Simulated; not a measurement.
# TiNaS2, HSE06: a self-consistent calculation at fixed positions

Program: an electronic-structure code (development build), plane waves with its own PAW datasets. The cell is strained, with displaced atoms. It was generated, and needn't be a real material.

## Input

Lengths are in Å, energies in eV and positions fractional. Keys for the starting density, mixing and convergence are left out.

```yaml
crystal:
  lattice:
    - [1.731853, 2.992566, -0.014638]
    - [-1.743999, 2.999578, -0.030972]
    - [-1.707649, 0.95012, 6.847941]
  atoms:
    - { symbol: Ti, position: [0.969913, 0.926692, 0.032543] }
    - { symbol: Na, position: [0.500349, 0.952711, 0.516994] }
    - { symbol: S, position: [0.227144, 0.505188, 0.81627] }
    - { symbol: S, position: [0.749402, 0.507311, 0.223709] }
kpoints:
  mp_grid: { grid: [4, 4, 2], shift: [0, 0, 0] }
magnetization:
  spin_polarized: false
scf:
  occupations: { method: gaussian, width: 0.066 }
hamiltonian:
  pseudopotentials: { kind: paw }
  xc: hse06
basis:
  ecutwfc: 420
```

## Result

The hybrid ran on the mesh above. Its free energy and density were then corrected to a 6×6×3 mesh, by adding the change that a PBE run showed between the two meshes.

- Free energy: -5795.8555 eV per cell, -1448.9639 eV per atom (its zero depends on the PAW datasets)
- Valence electrons: 33
- k-points at the start of the run: 20
- Spin: not polarised

Electrons near each atom are the smooth valence density's integral over a sphere (radii in Å: Ti 1.40, Na 1.40, S 1.32). The spheres may overlap, only waves up to 11 Å⁻¹ are summed, and the values aren't ionic charges.

| Atom | Electrons |
|---|---|
| Ti 1 | 11.19 |
| Na 2 | 8.31 |
| S 3 | 5.50 |
| S 4 | 5.61 |

Long-wave Fourier components of the smooth valence density, as its integral over the cell times exp(-iG·r), in electrons:

| h k l | d, Å | Re | Im |
|---|---|---|---|
| 0 0 1 | 6.863 | 5.18 | -1.63 |
| 0 0 2 | 3.431 | 8.74 | -3.26 |
| 0 1 1 | 2.973 | -1.05 | 0.84 |
| 1 1 0 | 2.971 | -1.07 | 2.42 |
| 1 0 0 | 2.970 | 0.80 | 1.40 |
| 0 1 0 | 2.903 | 7.52 | 5.33 |
| 1 0 -1 | 2.881 | 8.42 | 2.46 |
| 1 1 1 | 2.865 | 7.90 | 4.73 |
| 1 1 -1 | 2.606 | 13.6 | 7.88 |
| 1 0 1 | 2.593 | 16.4 | -0.98 |
| 0 1 2 | 2.582 | 15.7 | -0.06 |
| 0 1 -1 | 2.449 | -1.86 | 1.29 |
| 1 0 -2 | 2.425 | -2.90 | 1.45 |
| 1 1 2 | 2.405 | -1.77 | 1.34 |

This state isn't known to be the ground state.
